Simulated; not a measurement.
# CaTiP2O6, PBE: a self-consistent calculation at fixed positions

Program: an electronic-structure code (development build), plane waves with its own PAW datasets. The cell is a known structure type with other elements put in, at an estimated volume. It was generated, and needn't be a real material.

## Input

Lengths are in Å, energies in eV and positions fractional. Keys for the starting density, mixing and convergence are left out.

```yaml
crystal:
  lattice:
    - [5.14196896, 0.0, 0.0]
    - [-2.57098448, 4.45307815, 0.0]
    - [-2.57098448, 1.48435534, 5.70581029]
  atoms:
    - { symbol: Ca, position: [0.0, 0.0, 0.0] }
    - { symbol: Ti, position: [0.5, 0.5, 0.5] }
    - { symbol: P, position: [0.24293, 0.75707, 0.72879] }
    - { symbol: P, position: [0.75707, 0.24293, 0.27121] }
    - { symbol: O, position: [0.49182, 0.72058, 0.73176] }
    - { symbol: O, position: [0.27942, 0.03948, 0.73176] }
    - { symbol: O, position: [0.96052, 0.50818, 0.73176] }
    - { symbol: O, position: [0.50818, 0.27942, 0.26824] }
    - { symbol: O, position: [0.72058, 0.96052, 0.26824] }
    - { symbol: O, position: [0.03948, 0.49182, 0.26824] }
kpoints:
  mp_grid: { grid: [4, 4, 3], shift: [0.5, 0.5, 0.5] }
magnetization:
  spin_polarized: false
scf:
  occupations: { method: methfessel_paxton, width: 0.0868 }
hamiltonian:
  pseudopotentials: { kind: paw }
  xc: pbe
basis:
  ecutwfc: 420
```

## Result

- Free energy: -9229.7890 eV per cell, -922.9789 eV per atom (its zero depends on the PAW datasets)
- Energy extrapolated to zero smearing: -9229.7885 eV per cell
- Valence electrons: 68
- k-points at the start of the run: 24
- Spin: not polarised

Electrons near each atom are the smooth valence density's integral over a sphere (radii in Å: Ca 1.40, Ti 1.40, P 1.39, O 0.95). The spheres may overlap, only waves up to 11 Å⁻¹ are summed, and the values aren't ionic charges.

| Atom | Electrons |
|---|---|
| Ca 1 | 8.35 |
| Ti 2 | 10.85 |
| P 3 | 11.23 |
| P 4 | 11.23 |
| O 5 | 6.07 |
| O 6 | 6.07 |
| O 7 | 6.07 |
| O 8 | 6.07 |
| O 9 | 6.07 |
| O 10 | 6.07 |

Long-wave Fourier components of the smooth valence density, as its integral over the cell times exp(-iG·r), in electrons:

| h k l | d, Å | Re | Im |
|---|---|---|---|
| 0 0 1 | 5.706 | -6.81 | 0.00 |
| 0 1 0 | 4.310 | -4.03 | 0.00 |
| 1 0 0 | 4.310 | -4.03 | 0.00 |
| 1 -1 -1 | 4.310 | -4.03 | 0.00 |
| 0 1 1 | 3.950 | 2.58 | 0.00 |
| 1 0 -1 | 3.950 | 2.58 | 0.00 |
| 1 -1 0 | 3.950 | 2.58 | 0.00 |
| 0 1 -1 | 3.086 | 23.9 | 0.00 |
| 1 0 1 | 3.086 | 23.9 | 0.00 |
| 1 -1 -2 | 3.086 | 23.9 | 0.00 |
| 0 0 2 | 2.853 | -15.6 | 0.00 |
| 0 1 2 | 2.714 | 2.08 | 0.00 |
| 1 0 -2 | 2.714 | 2.08 | 0.00 |
| 1 -1 1 | 2.714 | 2.08 | 0.00 |

This state isn't known to be the ground state.
